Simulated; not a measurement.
# BO2, a composed functional: a self-consistent calculation at fixed positions

Program: an electronic-structure code (development build), plane waves with its own PAW datasets. The system is an isolated atom, molecule or cluster in a periodic box.

## Input

Lengths are in Å, energies in eV and positions fractional. Keys for the starting density, mixing and convergence are left out.

```yaml
crystal:
  lattice:
    - [8.745464, 0.0, 0.0]
    - [0.0, 9.701807, 0.0]
    - [0.0, 0.0, 9.527621]
  atoms:
    - { symbol: B, position: [0.493554104, 0.499678821, 0.503986395], spin: 1.0 }
    - { symbol: O, position: [0.442558661, 0.424727785, 0.412062805] }
    - { symbol: O, position: [0.557441339, 0.575272215, 0.587937195] }
kpoints:
  mp_grid: { grid: [1, 1, 1], shift: [0.0, 0.0, 0.0] }
magnetization:
  spin_polarized: true
scf:
  occupations: { method: fermi_dirac }
hamiltonian:
  pseudopotentials: { kind: paw }
  xc:
    exchange: { pbe: { weight: 1.0, kappa: 1.026, mu: 0.196 } }
    correlation: pbe
basis:
  ecutwfc: 420
```

## Result

- Free energy: -1285.7009 eV per cell, -428.5670 eV per atom (its zero depends on the PAW datasets)
- Energy extrapolated to zero smearing: -1285.6318 eV per cell
- Valence electrons: 15
- k-points at the start of the run: 1
- Spin: collinear
- Total spin moment of the cell: about -1.0 μB

Electrons near each atom are the smooth valence density's integral over a sphere (radii in Å: B 1.15, O 0.95). The spheres may overlap, only waves up to 11 Å⁻¹ are summed, and the values aren't ionic charges. The spin moments are the program's own, from other spheres that don't overlap.

| Atom | Electrons | Spin moment, μB |
|---|---|---|
| B 1 | 5.66 | 0.02 |
| O 2 | 5.74 | -0.27 |
| O 3 | 5.75 | -0.27 |

Long-wave Fourier components of the smooth valence density, as its integral over the cell times exp(-iG·r), in electrons:

| h k l | d, Å | Re | Im |
|---|---|---|---|
| 0 1 0 | 9.702 | -13.0 | 0.00 |
| 0 0 1 | 9.528 | -12.5 | 0.05 |
| 1 0 0 | 8.745 | -13.5 | -0.08 |
| 0 1 1 | 6.798 | 8.11 | -0.04 |
| 0 1 -1 | 6.798 | 13.8 | 0.05 |
| 1 1 0 | 6.496 | 9.84 | 0.08 |
| 1 -1 0 | 6.496 | 13.6 | 0.07 |
| 1 0 1 | 6.443 | 9.11 | 0.03 |
| 1 0 -1 | 6.443 | 13.5 | 0.13 |
| 1 1 1 | 5.367 | -3.90 | -0.03 |
| 1 1 -1 | 5.367 | -12.7 | -0.12 |
| 1 -1 1 | 5.367 | -12.1 | -0.02 |
| 1 -1 -1 | 5.367 | -10.7 | -0.11 |
| 0 2 0 | 4.851 | 8.20 | 0.01 |

This state isn't known to be the ground state.
